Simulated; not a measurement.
# GeAg2Se4, r2SCAN: a self-consistent calculation at fixed positions

Program: an electronic-structure code (development build), plane waves with its own PAW datasets. The cell is a crystal's, with a point defect. It was generated, and needn't be a real material.

## Input

Lengths are in Å, energies in eV and positions fractional. Keys for the starting density, mixing and convergence are left out.

```yaml
crystal:
  lattice:
    - [-3.616273, 3.649773, 4.291845]
    - [3.472239, -3.502753, 4.039282]
    - [3.669987, 3.554951, -4.162461]
  atoms:
    - { symbol: Ge, position: [0.497843, 0.513077, 0.008052] }
    - { symbol: Ag, position: [0.714468, 0.197693, 0.496468] }
    - { symbol: Ag, position: [0.275912, 0.747452, 0.489511] }
    - { symbol: Se, position: [0.853472, 0.860188, 0.374232] }
    - { symbol: Se, position: [0.485647, 0.461699, 0.615502] }
    - { symbol: Se, position: [0.150164, 0.528729, 0.01593] }
    - { symbol: Se, position: [0.531888, 0.131006, 0.9885] }
kpoints:
  mp_grid: { grid: [3, 4, 4], shift: [0.0, 0.5, 0.5] }
magnetization:
  spin_polarized: false
scf:
  occupations: { method: fermi_dirac }
  lower_state_search: "off"
hamiltonian:
  pseudopotentials: { kind: paw }
  xc: r2scan
total_charge: -2
basis:
  ecutwfc: 500
```

## Result

- Free energy: -41412.3894 eV per cell, -5916.0556 eV per atom (its zero depends on the PAW datasets)
- Energy extrapolated to zero smearing: -41412.3886 eV per cell
- Valence electrons: 118
- k-points at the start of the run: 24
- Spin: not polarised

Electrons near each atom are the smooth valence density's integral over a sphere (radii in Å: Ge 1.40, Ag 1.40, Se 1.40). The spheres may overlap, only waves up to 11 Å⁻¹ are summed, and the values aren't ionic charges.

| Atom | Electrons |
|---|---|
| Ge 1 | 13.14 |
| Ag 2 | 18.10 |
| Ag 3 | 18.10 |
| Se 4 | 15.21 |
| Se 5 | 15.16 |
| Se 6 | 15.17 |
| Se 7 | 15.11 |

Long-wave Fourier components of the smooth valence density, as its integral over the cell times exp(-iG·r), in electrons:

| h k l | d, Å | Re | Im |
|---|---|---|---|
| 1 0 0 | 5.545 | -29.6 | 0.99 |
| 1 0 -1 | 5.515 | -13.5 | 0.83 |
| 0 1 -1 | 5.351 | -29.0 | 0.10 |
| 0 1 0 | 5.327 | -15.8 | 1.53 |
| 0 0 1 | 5.110 | -13.1 | -3.07 |
| 1 -1 0 | 5.030 | -14.0 | 5.69 |
| 1 1 -1 | 4.162 | -42.5 | -4.30 |
| 1 -1 1 | 3.600 | 5.55 | -0.53 |
| 1 -1 -1 | 3.569 | -0.87 | -0.97 |
| 2 0 -1 | 3.288 | 29.6 | -34.6 |
| 1 1 0 | 3.228 | 31.7 | 39.3 |
| 1 1 -2 | 3.226 | 31.7 | 36.5 |
| 0 2 -1 | 3.131 | 32.0 | -27.6 |
| 1 0 1 | 3.032 | -0.31 | -24.9 |

This state isn't known to be the ground state.
